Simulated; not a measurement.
# LiIOs2LuSi2, r2SCAN: a self-consistent calculation at fixed positions

Program: an electronic-structure code (development build), plane waves with its own PAW datasets. The cell is a stack of two films. It was generated, and needn't be a real material.

## Input

Lengths are in Å, energies in eV and positions fractional. Keys for the starting density, mixing and convergence are left out.

```yaml
crystal:
  lattice:
    - [4.165709, 0.132411, -0.065594]
    - [1.942163, -4.41121, 0.032334]
    - [-0.123681, -0.11558, 7.874977]
  atoms:
    - { symbol: Li, position: [0.754107, 0.110184, 0.27351] }
    - { symbol: I, position: [0.142606, 0.423045, 0.080968] }
    - { symbol: Os, position: [0.600883, 0.867777, 0.948419] }
    - { symbol: Os, position: [0.219076, 0.666966, 0.651243] }
    - { symbol: Lu, position: [0.927606, 0.265746, 0.820932] }
    - { symbol: Si, position: [0.416682, 0.366755, 0.484944] }
    - { symbol: Si, position: [0.617067, 0.889092, 0.603809] }
kpoints:
  mp_grid: { grid: [5, 4, 3], shift: [0.5, 0.5, 0.0] }
magnetization:
  spin_polarized: false
scf:
  occupations: { method: fermi_dirac, width: 0.0417 }
  lower_state_search: "off"
hamiltonian:
  pseudopotentials: { kind: paw }
  xc: r2scan
basis:
  ecutwfc: 500
```

## Result

- Free energy: -46545.4032 eV per cell, -6649.3433 eV per atom (its zero depends on the PAW datasets)
- Energy extrapolated to zero smearing: -46545.3900 eV per cell
- Valence electrons: 85
- k-points at the start of the run: 30
- Spin: not polarised

Electrons near each atom are the smooth valence density's integral over a sphere (radii in Å: Li 1.40, I 1.40, Os 1.40, Lu 1.40, Si 1.40). The spheres may overlap, only waves up to 11 Å⁻¹ are summed, and the values aren't ionic charges.

| Atom | Electrons |
|---|---|
| Li 1 | 2.73 |
| I 2 | 15.32 |
| Os 3 | 14.80 |
| Os 4 | 15.45 |
| Lu 5 | 23.20 |
| Si 6 | 4.46 |
| Si 7 | 3.74 |

Long-wave Fourier components of the smooth valence density, as its integral over the cell times exp(-iG·r), in electrons:

| h k l | d, Å | Re | Im |
|---|---|---|---|
| 0 0 1 | 7.870 | 22.6 | 29.2 |
| 0 1 0 | 4.469 | -9.53 | -8.46 |
| 0 0 2 | 3.935 | -0.05 | 0.21 |
| 0 1 1 | 3.933 | 2.20 | -9.84 |
| 1 0 0 | 3.864 | 15.2 | -2.93 |
| 0 1 -1 | 3.841 | -1.73 | -11.2 |
| 1 1 0 | 3.683 | -6.51 | -4.74 |
| 1 0 -1 | 3.524 | 10.6 | -2.48 |
| 1 0 1 | 3.415 | 2.40 | 17.3 |
| 1 1 -1 | 3.356 | -33.8 | -22.6 |
| 1 1 1 | 3.317 | -4.92 | 0.53 |
| 0 1 2 | 2.995 | 14.8 | 25.6 |
| 0 1 -2 | 2.914 | -12.7 | -2.05 |
| 1 0 -2 | 2.814 | 10.0 | -5.08 |

This state isn't known to be the ground state.
